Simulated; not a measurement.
# Cr3S4, r2SCAN +U: a self-consistent calculation at fixed positions

Program: an electronic-structure code (development build), plane waves with its own PAW datasets. The cell matches entry 9007442 of the Crystallography Open Database, at 0.965 times its volume per atom.

## Input

Lengths are in Å, energies in eV and positions fractional. Keys for the starting density, mixing and convergence are left out.

```yaml
crystal:
  lattice:
    - [-2.95924989, 1.69380648, 5.56769211]
    - [2.66766615, -1.69380648, 5.56769211]
    - [2.95924989, 1.69380648, -5.56769211]
  atoms:
    - { symbol: Cr, position: [0.0, 0.0, 0.0] }
    - { symbol: Cr, position: [0.263, 0.251, 0.988] }
    - { symbol: Cr, position: [0.737, 0.749, 0.012] }
    - { symbol: S, position: [0.3635, 0.7185, 0.355] }
    - { symbol: S, position: [0.6365, 0.2815, 0.645] }
    - { symbol: S, position: [0.876, 0.196, 0.32] }
    - { symbol: S, position: [0.124, 0.804, 0.68] }
kpoints:
  mp_grid: { grid: [6, 4, 6], shift: [0.0, 0.5, 0.0] }
magnetization:
  spin_polarized: true
scf:
  occupations: { method: fermi_dirac }
hamiltonian:
  pseudopotentials: { kind: paw }
  xc: r2scan
  hubbard:
    projectors: all-electron-ortho-atomic
    sites: [{ species: Cr, l: d, u_eff: 5.17 }]
basis:
  ecutwfc: 500
```

## Result

- Free energy: -13769.3233 eV per cell, -1967.0462 eV per atom (its zero depends on the PAW datasets)
- Energy extrapolated to zero smearing: -13769.3044 eV per cell
- Valence electrons: 66
- k-points at the start of the run: 72
- Spin: collinear
- Total spin moment of the cell: about 10.0 μB

Electrons near each atom are the smooth valence density's integral over a sphere (radii in Å: Cr 1.40, S 1.32). The spheres may overlap, only waves up to 11 Å⁻¹ are summed, and the values aren't ionic charges. The spin moments are the program's own, from other spheres that don't overlap.

| Atom | Electrons | Spin moment, μB |
|---|---|---|
| Cr 1 | 13.62 | 3.32 |
| Cr 2 | 13.73 | 3.10 |
| Cr 3 | 13.73 | 3.10 |
| S 4 | 5.70 | -0.20 |
| S 5 | 5.70 | -0.20 |
| S 6 | 5.68 | -0.23 |
| S 7 | 5.68 | -0.23 |

Long-wave Fourier components of the smooth valence density, as its integral over the cell times exp(-iG·r), in electrons:

| h k l | d, Å | Re | Im |
|---|---|---|---|
| 1 1 -1 | 5.568 | -13.1 | 0.00 |
| 1 0 -1 | 5.074 | 8.59 | 0.00 |
| 0 1 0 | 4.969 | 12.8 | 0.00 |
| 0 1 -1 | 3.241 | 8.56 | 0.00 |
| 1 0 0 | 3.241 | 8.56 | 0.00 |
| 2 1 -2 | 3.136 | 13.1 | 0.00 |
| 1 2 -1 | 3.062 | 12.7 | 0.00 |
| 0 0 1 | 2.902 | 22.3 | 0.00 |
| 1 -1 0 | 2.902 | 22.3 | 0.00 |
| 1 -1 -1 | 2.812 | 22.5 | 0.00 |
| 2 2 -2 | 2.784 | 16.7 | 0.00 |
| 1 1 -2 | 2.588 | -14.3 | 0.00 |
| 2 0 -1 | 2.588 | -14.3 | 0.00 |
| 0 2 -1 | 2.559 | -1.33 | 0.00 |

This state isn't known to be the ground state.
